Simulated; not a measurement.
# LaSi2Ni2, revPBE: a self-consistent calculation at fixed positions

Program: an electronic-structure code (development build), plane waves with its own PAW datasets. The cell is a known structure type with other elements put in, then strained and with its atoms displaced. It was generated, and needn't be a real material.

## Input

Lengths are in Å, energies in eV and positions fractional. Keys for the starting density, mixing and convergence are left out.

```yaml
crystal:
  lattice:
    - [0.005218, 4.056342, -0.032563]
    - [4.055523, 0.005218, 0.003356]
    - [2.026161, 2.071626, -5.038762]
  atoms:
    - { symbol: La, position: [0.030393, 0.014561, 0.991534] }
    - { symbol: Si, position: [0.34115, 0.362021, 0.276006] }
    - { symbol: Si, position: [0.648165, 0.637978, 0.777214] }
    - { symbol: Ni, position: [0.747183, 0.261341, 0.482361] }
    - { symbol: Ni, position: [0.25134, 0.738078, 0.507817] }
kpoints:
  mp_grid: { grid: [5, 5, 4], shift: [0.0, 0.5, 0.0] }
magnetization:
  spin_polarized: false
scf:
  occupations: { method: fermi_dirac }
  lower_state_search: "off"
hamiltonian:
  pseudopotentials: { kind: paw }
  xc: revpbe
basis:
  ecutwfc: 420
```

## Result

- Free energy: -19223.0624 eV per cell, -3844.6125 eV per atom (its zero depends on the PAW datasets)
- Energy extrapolated to zero smearing: -19222.9938 eV per cell
- Valence electrons: 55
- k-points at the start of the run: 51
- Spin: not polarised

Electrons near each atom are the smooth valence density's integral over a sphere (radii in Å: La 1.40, Si 1.40, Ni 1.38). The spheres may overlap, only waves up to 11 Å⁻¹ are summed, and the values aren't ionic charges.

| Atom | Electrons |
|---|---|
| La 1 | 8.31 |
| Si 2 | 3.71 |
| Si 3 | 3.52 |
| Ni 4 | 17.80 |
| Ni 5 | 17.79 |

Long-wave Fourier components of the smooth valence density, as its integral over the cell times exp(-iG·r), in electrons:

| h k l | d, Å | Re | Im |
|---|---|---|---|
| 0 0 1 | 5.024 | -24.8 | -0.61 |
| 1 0 1 | 3.782 | 5.39 | -0.28 |
| 0 1 0 | 3.763 | 1.05 | -0.51 |
| 0 1 1 | 3.759 | 2.66 | 0.24 |
| 1 0 0 | 3.740 | 3.05 | -1.13 |
| 1 1 1 | 2.872 | -21.3 | -2.09 |
| 1 -1 0 | 2.864 | -21.1 | -0.36 |
| 1 0 2 | 2.603 | -0.65 | -0.77 |
| 0 1 -1 | 2.584 | 7.74 | -0.39 |
| 0 1 2 | 2.580 | 5.89 | -0.09 |
| 1 0 -1 | 2.562 | 2.10 | -0.47 |
| 0 0 2 | 2.512 | 26.0 | 2.22 |
| 1 1 2 | 2.504 | 27.4 | 1.12 |
| 1 -1 1 | 2.502 | 27.1 | 0.67 |

This state isn't known to be the ground state.
